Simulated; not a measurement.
# Ho2, r2SCAN: a self-consistent calculation at fixed positions

Program: an electronic-structure code (development build), plane waves with its own PAW datasets. The cell is a known structure type with other elements put in, at an estimated volume. It was generated, and needn't be a real material.

## Input

Lengths are in Å, energies in eV and positions fractional. Keys for the starting density, mixing and convergence are left out.

```yaml
crystal:
  lattice:
    - [2.023303, 3.504461, 0.0]
    - [-2.023303, 3.504461, 0.0]
    - [0.0, 0.0, 6.660279]
  atoms:
    - { symbol: Ho, position: [0.3333, 0.3334, 0.25] }
    - { symbol: Ho, position: [0.6666, 0.6667, 0.75] }
kpoints:
  mp_grid: { grid: [5, 5, 3], shift: [0.0, 0.0, 0.5] }
magnetization:
  spin_polarized: false
scf:
  occupations: { method: methfessel_paxton, width: 0.2933 }
hamiltonian:
  pseudopotentials: { kind: paw }
  xc: r2scan
basis:
  ecutwfc: 500
```

## Result

- Free energy: -22655.0926 eV per cell, -11327.5463 eV per atom (its zero depends on the PAW datasets)
- Energy extrapolated to zero smearing: -22654.9866 eV per cell
- Valence electrons: 42
- k-points at the start of the run: 38 (the crystal's symmetry wasn't imposed)
- Spin: not polarised

Electrons near each atom are the smooth valence density's integral over a sphere (radii in Å: Ho 1.40). The spheres may overlap, only waves up to 11 Å⁻¹ are summed, and the values aren't ionic charges.

| Atom | Electrons |
|---|---|
| Ho 1 | 18.75 |
| Ho 2 | 18.75 |

Long-wave Fourier components of the smooth valence density, as its integral over the cell times exp(-iG·r), in electrons:

| h k l | d, Å | Re | Im |
|---|---|---|---|
| 0 1 0 | 3.505 | -14.8 | 0.00 |
| 1 0 0 | 3.505 | -14.8 | 0.00 |
| 1 1 0 | 3.505 | -14.8 | 0.00 |
| 0 0 2 | 3.330 | -28.8 | 0.00 |
| 0 1 1 | 3.101 | -24.0 | 0.01 |
| 0 1 -1 | 3.101 | 24.0 | -0.01 |
| 1 0 1 | 3.101 | -24.0 | -0.01 |
| 1 0 -1 | 3.101 | 24.0 | 0.01 |
| 1 1 1 | 3.101 | 24.0 | 0.00 |
| 1 1 -1 | 3.101 | -24.0 | 0.00 |
| 0 1 2 | 2.414 | 11.6 | 0.00 |
| 0 1 -2 | 2.414 | 11.6 | 0.00 |
| 1 0 2 | 2.414 | 11.6 | 0.00 |
| 1 0 -2 | 2.414 | 11.6 | 0.00 |

This state isn't known to be the ground state.
